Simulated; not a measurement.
# Na2As4In2K4, r2SCAN: a self-consistent calculation at fixed positions

Program: an electronic-structure code (development build), plane waves with its own PAW datasets. The cell is a slab in vacuum. It was generated, and needn't be a real material.

## Input

Lengths are in Å, energies in eV and positions fractional. Keys for the starting density, mixing and convergence are left out.

```yaml
crystal:
  lattice:
    - [8.932466, 0.0, 0.0]
    - [2.574092, 5.931749, 0.0]
    - [0.0, 0.0, 21.8410437]
  atoms:
    - { symbol: Na, position: [0.739819, 0.125322, 0.56316739] }
    - { symbol: Na, position: [0.911711, 0.038033, 0.42286187] }
    - { symbol: As, position: [0.017003, 0.731244, 0.52819759] }
    - { symbol: As, position: [0.652897, 0.440685, 0.47127735] }
    - { symbol: As, position: [0.529375, 0.992367, 0.61082446] }
    - { symbol: As, position: [0.18636, 0.209781, 0.38917554] }
    - { symbol: In, position: [0.91186, 0.550006, 0.4280541] }
    - { symbol: In, position: [0.753461, 0.62128, 0.56120949] }
    - { symbol: K, position: [0.375314, 0.542865, 0.58551981] }
    - { symbol: K, position: [0.294037, 0.630938, 0.39975425] }
    - { symbol: K, position: [0.147216, 0.146257, 0.54761572] }
    - { symbol: K, position: [0.540839, 0.966926, 0.44962053] }
kpoints:
  mp_grid: { grid: [3, 3, 1], shift: [0.0, 0.0, 0.0] }
magnetization:
  spin_polarized: false
scf:
  occupations: { method: fermi_dirac, width: 0.1314 }
  lower_state_search: "off"
hamiltonian:
  pseudopotentials: { kind: paw }
  xc: r2scan
efield:
  axis: 3
  dipole_correction: true
basis:
  ecutwfc: 500
```

## Result

- Free energy: -39832.2514 eV per cell, -3319.3543 eV per atom (its zero depends on the PAW datasets)
- Energy extrapolated to zero smearing: -39832.1074 eV per cell
- Valence electrons: 140
- k-points at the start of the run: 5
- Spin: not polarised

Electrons near each atom are the smooth valence density's integral over a sphere (radii in Å: Na 1.40, As 1.40, In 1.40, K 1.40). The spheres may overlap, only waves up to 11 Å⁻¹ are summed, and the values aren't ionic charges.

| Atom | Electrons |
|---|---|
| Na 1 | 8.46 |
| Na 2 | 8.29 |
| As 3 | 14.01 |
| As 4 | 14.08 |
| As 5 | 13.94 |
| As 6 | 13.91 |
| In 7 | 11.42 |
| In 8 | 11.47 |
| K 9 | 7.84 |
| K 10 | 7.84 |
| K 11 | 7.84 |
| K 12 | 7.88 |

Long-wave Fourier components of the smooth valence density, as the integral over the cell of the density times exp(-iG·r), in electrons:

| h k l | d, Å | Re | Im |
|---|---|---|---|
| 0 0 1 | 21.841 | -123 | -2.36 |
| 0 0 2 | 10.921 | 80.3 | 3.04 |
| 1 0 0 | 8.194 | 3.67 | 12.8 |
| 1 0 1 | 7.672 | -15.0 | -29.1 |
| 1 0 -1 | 7.672 | 4.77 | -0.45 |
| 0 0 3 | 7.280 | -28.3 | -1.30 |
| 1 0 2 | 6.554 | 22.2 | 39.7 |
| 1 0 -2 | 6.554 | -5.48 | -1.58 |
| 1 1 0 | 6.093 | -15.4 | -2.10 |
| 0 1 0 | 5.932 | -2.45 | 2.39 |
| 1 1 1 | 5.869 | 3.59 | -1.02 |
| 1 1 -1 | 5.869 | 18.3 | 3.74 |
| 0 1 1 | 5.724 | -3.43 | 3.33 |
| 0 1 -1 | 5.724 | 12.3 | -10.9 |

This state isn't known to be the ground state.
